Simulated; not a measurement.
# Ce2Sb2Ba2, r2SCAN: a self-consistent calculation at fixed positions

Program: an electronic-structure code (development build), plane waves with its own PAW datasets. The cell is a known structure type with other elements put in, at an estimated volume. It was generated, and needn't be a real material.

## Input

Lengths are in Å, energies in eV and positions fractional. Keys for the starting density, mixing and convergence are left out.

```yaml
crystal:
  lattice:
    - [2.5250481, 4.37350635, 0.0]
    - [-2.5250481, 4.37350635, 0.0]
    - [0.0, 0.0, 9.58129682]
  atoms:
    - { symbol: Ce, position: [0.0, 0.0, 0.0] }
    - { symbol: Ce, position: [0.0, 0.0, 0.5] }
    - { symbol: Sb, position: [0.3333, 0.3334, 0.75] }
    - { symbol: Sb, position: [0.6666, 0.6667, 0.25] }
    - { symbol: Ba, position: [0.3333, 0.3334, 0.25] }
    - { symbol: Ba, position: [0.6666, 0.6667, 0.75] }
kpoints:
  mp_grid: { grid: [4, 4, 2], shift: [0.0, 0.0, 0.5] }
magnetization:
  spin_polarized: false
scf:
  occupations: { method: fermi_dirac, width: 0.0447 }
  lower_state_search: standard
hamiltonian:
  pseudopotentials: { kind: paw }
  xc: r2scan
basis:
  ecutwfc: 500
```

## Result

- Free energy: -38105.3301 eV per cell, -6350.8883 eV per atom (its zero depends on the PAW datasets)
- Energy extrapolated to zero smearing: -38105.2529 eV per cell
- Valence electrons: 74
- k-points at the start of the run: 7
- Spin: not polarised

Electrons near each atom are the smooth valence density's integral over a sphere (radii in Å: Ce 1.40, Sb 1.40, Ba 1.40). The spheres may overlap, only waves up to 11 Å⁻¹ are summed, and the values aren't ionic charges.

| Atom | Electrons |
|---|---|
| Ce 1 | 9.26 |
| Ce 2 | 9.26 |
| Sb 3 | 13.31 |
| Sb 4 | 13.31 |
| Ba 5 | 7.61 |
| Ba 6 | 7.61 |

Long-wave Fourier components of the smooth valence density, as its integral over the cell times exp(-iG·r), in electrons:

| h k l | d, Å | Re | Im |
|---|---|---|---|
| 0 0 2 | 4.791 | -20.9 | 0.00 |
| 0 1 0 | 4.373 | -2.79 | 0.01 |
| 1 0 0 | 4.373 | -2.79 | -0.01 |
| 1 1 0 | 4.373 | -2.78 | 0.00 |
| 0 1 1 | 3.979 | 9.98 | 0.00 |
| 0 1 -1 | 3.979 | -9.98 | 0.00 |
| 1 0 1 | 3.979 | 9.98 | 0.00 |
| 1 0 -1 | 3.979 | -9.98 | 0.00 |
| 1 1 1 | 3.979 | -9.98 | 0.00 |
| 1 1 -1 | 3.979 | 9.98 | 0.00 |
| 0 1 2 | 3.230 | 23.5 | 0.00 |
| 0 1 -2 | 3.230 | 23.5 | 0.00 |
| 1 0 2 | 3.230 | 23.5 | 0.00 |
| 1 0 -2 | 3.230 | 23.5 | 0.00 |

This state isn't known to be the ground state.
